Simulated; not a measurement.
# YbH2, PBE: a self-consistent calculation at fixed positions

Program: an electronic-structure code (development build), plane waves with its own PAW datasets. The cell matches entry 1538847 of the Crystallography Open Database, at 1.010 times its volume per atom.

## Input

Lengths are in Å, energies in eV and positions fractional. Keys for the starting density, mixing and convergence are left out.

```yaml
crystal:
  lattice:
    - [0.0, 2.634804, 2.634804]
    - [2.634804, 0.0, 2.634804]
    - [2.634804, 2.634804, 0.0]
  atoms:
    - { symbol: Yb, position: [0.0, 0.0, 0.0] }
    - { symbol: H, position: [0.25, 0.25, 0.25] }
    - { symbol: H, position: [0.75, 0.75, 0.75] }
kpoints:
  mp_grid: { grid: [6, 6, 6], shift: [0.0, 0.0, 0.0] }
magnetization:
  spin_polarized: false
scf:
  occupations: { method: fermi_dirac }
  lower_state_search: "off"
hamiltonian:
  pseudopotentials: { kind: paw }
  xc: pbe
basis:
  ecutwfc: 420
```

## Result

- Free energy: -13828.5278 eV per cell, -4609.5093 eV per atom (its zero depends on the PAW datasets)
- Energy extrapolated to zero smearing: -13828.4697 eV per cell
- Valence electrons: 26
- k-points at the start of the run: 16
- Spin: not polarised

Electrons near each atom are the smooth valence density's integral over a sphere (radii in Å: Yb 1.40, H 0.66). The spheres may overlap, only waves up to 11 Å⁻¹ are summed, and the values aren't ionic charges.

| Atom | Electrons |
|---|---|
| Yb 1 | 22.05 |
| H 2 | 0.68 |
| H 3 | 0.68 |

Long-wave Fourier components of the smooth valence density, as its integral over the cell times exp(-iG·r), in electrons:

| h k l | d, Å | Re | Im |
|---|---|---|---|
| 0 0 1 | 3.042 | 16.6 | 0.00 |
| 0 1 0 | 3.042 | 16.6 | 0.00 |
| 1 0 0 | 3.042 | 16.6 | 0.00 |
| 1 1 1 | 3.042 | 16.6 | 0.00 |
| 0 1 1 | 2.635 | 13.7 | 0.00 |
| 1 0 1 | 2.635 | 13.7 | 0.00 |
| 1 1 0 | 2.635 | 13.7 | 0.00 |
| 0 1 -1 | 1.863 | 11.9 | 0.00 |
| 1 0 -1 | 1.863 | 11.9 | 0.00 |
| 1 1 2 | 1.863 | 11.9 | 0.00 |
| 1 2 1 | 1.863 | 11.9 | 0.00 |
| 1 -1 0 | 1.863 | 11.9 | 0.00 |
| 2 1 1 | 1.863 | 11.9 | 0.00 |
| 0 1 2 | 1.589 | 8.79 | 0.00 |

This state isn't known to be the ground state.
